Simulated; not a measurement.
# Mn3NP, PBE: a self-consistent calculation at fixed positions

Program: an electronic-structure code (development build), plane waves with its own PAW datasets. The cell is a known structure type with other elements put in, then strained and with its atoms displaced. It was generated, and needn't be a real material.

## Input

Lengths are in Å, energies in eV and positions fractional. Keys for the starting density, mixing and convergence are left out.

```yaml
crystal:
  lattice:
    - [4.054841, -0.009001, 0.027877]
    - [-0.009001, 4.078068, -0.010085]
    - [0.027877, -0.010085, 4.036079]
  atoms:
    - { symbol: Mn, position: [0.084138, 0.495506, 0.497856] }
    - { symbol: Mn, position: [0.530116, 0.975761, 0.51334] }
    - { symbol: Mn, position: [0.438862, 0.553049, 0.949479] }
    - { symbol: "N", position: [0.473013, 0.567772, 0.435417] }
    - { symbol: P, position: [0.051903, 0.962516, 0.061368] }
kpoints:
  mp_grid: { grid: [5, 5, 5], shift: [0.0, 0.0, 0.0] }
magnetization:
  spin_polarized: false
scf:
  occupations: { method: fermi_dirac }
  lower_state_search: "off"
hamiltonian:
  pseudopotentials: { kind: paw }
  xc: pbe
basis:
  ecutwfc: 420
```

## Result

- Free energy: -12833.5271 eV per cell, -2566.7054 eV per atom (its zero depends on the PAW datasets)
- Energy extrapolated to zero smearing: -12833.3769 eV per cell
- Valence electrons: 55
- k-points at the start of the run: 63
- Spin: not polarised

Electrons near each atom are the smooth valence density's integral over a sphere (radii in Å: Mn 1.40, N 1.02, P 1.39). The spheres may overlap, only waves up to 11 Å⁻¹ are summed, and the values aren't ionic charges.

| Atom | Electrons |
|---|---|
| Mn 1 | 15.40 |
| Mn 2 | 15.04 |
| Mn 3 | 14.91 |
| N 4 | 5.39 |
| P 5 | 4.37 |

Long-wave Fourier components of the smooth valence density, as its integral over the cell times exp(-iG·r), in electrons:

| h k l | d, Å | Re | Im |
|---|---|---|---|
| 0 1 0 | 4.078 | -12.4 | 7.86 |
| 1 0 0 | 4.054 | -13.9 | -10.1 |
| 0 0 1 | 4.036 | -13.6 | 2.01 |
| 1 -1 0 | 2.882 | -6.57 | 16.6 |
| 1 0 1 | 2.880 | -2.86 | -3.51 |
| 0 1 -1 | 2.876 | -4.35 | 2.40 |
| 1 1 0 | 2.869 | -4.23 | 4.81 |
| 0 1 1 | 2.861 | -5.39 | -0.44 |
| 1 0 -1 | 2.841 | -4.04 | 2.86 |
| 1 -1 1 | 2.360 | 18.8 | -3.52 |
| 1 1 1 | 2.345 | 22.5 | -2.74 |
| 1 1 -1 | 2.331 | 23.1 | -4.29 |
| 1 -1 -1 | 2.331 | 21.7 | -4.16 |
| 0 2 0 | 2.039 | 22.6 | -3.43 |

This state isn't known to be the ground state.
